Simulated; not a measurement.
# Be2As2O8, r2SCAN: a self-consistent calculation at fixed positions

Program: an electronic-structure code (development build), plane waves with its own PAW datasets. The cell is a known structure type with other elements put in, at an estimated volume. It was generated, and needn't be a real material.

## Input

Lengths are in Å, energies in eV and positions fractional. Keys for the starting density, mixing and convergence are left out.

```yaml
crystal:
  lattice:
    - [-3.209023, 3.209023, 2.87386]
    - [3.209023, -3.209023, 2.87386]
    - [3.209023, 3.209023, -2.87386]
  atoms:
    - { symbol: Be, position: [0.875, 0.125, 0.75] }
    - { symbol: Be, position: [0.125, 0.875, 0.25] }
    - { symbol: As, position: [0.625, 0.375, 0.25] }
    - { symbol: As, position: [0.375, 0.625, 0.75] }
    - { symbol: O, position: [0.6319, 0.199, 0.4329] }
    - { symbol: O, position: [0.199, 0.2661, 0.5671] }
    - { symbol: O, position: [0.2661, 0.199, 0.0671] }
    - { symbol: O, position: [0.199, 0.6319, 0.9329] }
    - { symbol: O, position: [0.3681, 0.801, 0.5671] }
    - { symbol: O, position: [0.801, 0.3681, 0.0671] }
    - { symbol: O, position: [0.7339, 0.801, 0.9329] }
    - { symbol: O, position: [0.801, 0.7339, 0.4329] }
kpoints:
  mp_grid: { grid: [4, 4, 4], shift: [0.0, 0.0, 0.0] }
magnetization:
  spin_polarized: false
scf:
  occupations: { method: methfessel_paxton, width: 0.0367 }
  lower_state_search: "off"
hamiltonian:
  pseudopotentials: { kind: paw }
  xc: r2scan
basis:
  ecutwfc: 500
```

## Result

- Free energy: -14451.2483 eV per cell, -1204.2707 eV per atom (its zero depends on the PAW datasets)
- Energy extrapolated to zero smearing: -14451.2479 eV per cell
- Valence electrons: 82
- k-points at the start of the run: 13
- Spin: not polarised

Electrons near each atom are the smooth valence density's integral over a sphere (radii in Å: Be 1.31, As 1.40, O 0.95). The spheres may overlap, only waves up to 11 Å⁻¹ are summed, and the values aren't ionic charges.

| Atom | Electrons |
|---|---|
| Be 1 | 1.40 |
| Be 2 | 1.40 |
| As 3 | 19.31 |
| As 4 | 19.31 |
| O 5 | 5.94 |
| O 6 | 5.94 |
| O 7 | 5.94 |
| O 8 | 5.94 |
| O 9 | 5.94 |
| O 10 | 5.94 |
| O 11 | 5.94 |
| O 12 | 5.94 |

Long-wave Fourier components of the smooth valence density, as its integral over the cell times exp(-iG·r), in electrons:

| h k l | d, Å | Re | Im |
|---|---|---|---|
| 0 1 0 | 4.282 | -16.9 | 0.00 |
| 0 1 -1 | 4.282 | 16.9 | 0.00 |
| 1 0 0 | 4.282 | -16.9 | 0.00 |
| 1 0 -1 | 4.282 | -16.9 | 0.00 |
| 1 -1 -1 | 3.209 | 27.3 | 0.00 |
| 1 -1 1 | 3.209 | -27.3 | 0.00 |
| 0 1 1 | 2.568 | -22.0 | 0.00 |
| 0 1 -2 | 2.568 | 22.0 | 0.00 |
| 1 0 1 | 2.568 | 22.0 | 0.00 |
| 1 0 -2 | 2.568 | 22.0 | 0.00 |
| 1 -2 0 | 2.568 | 22.0 | 0.00 |
| 1 -2 1 | 2.568 | 22.0 | 0.00 |
| 2 -1 0 | 2.568 | 22.0 | 0.00 |
| 2 -1 -1 | 2.568 | -22.0 | 0.00 |

This state isn't known to be the ground state.
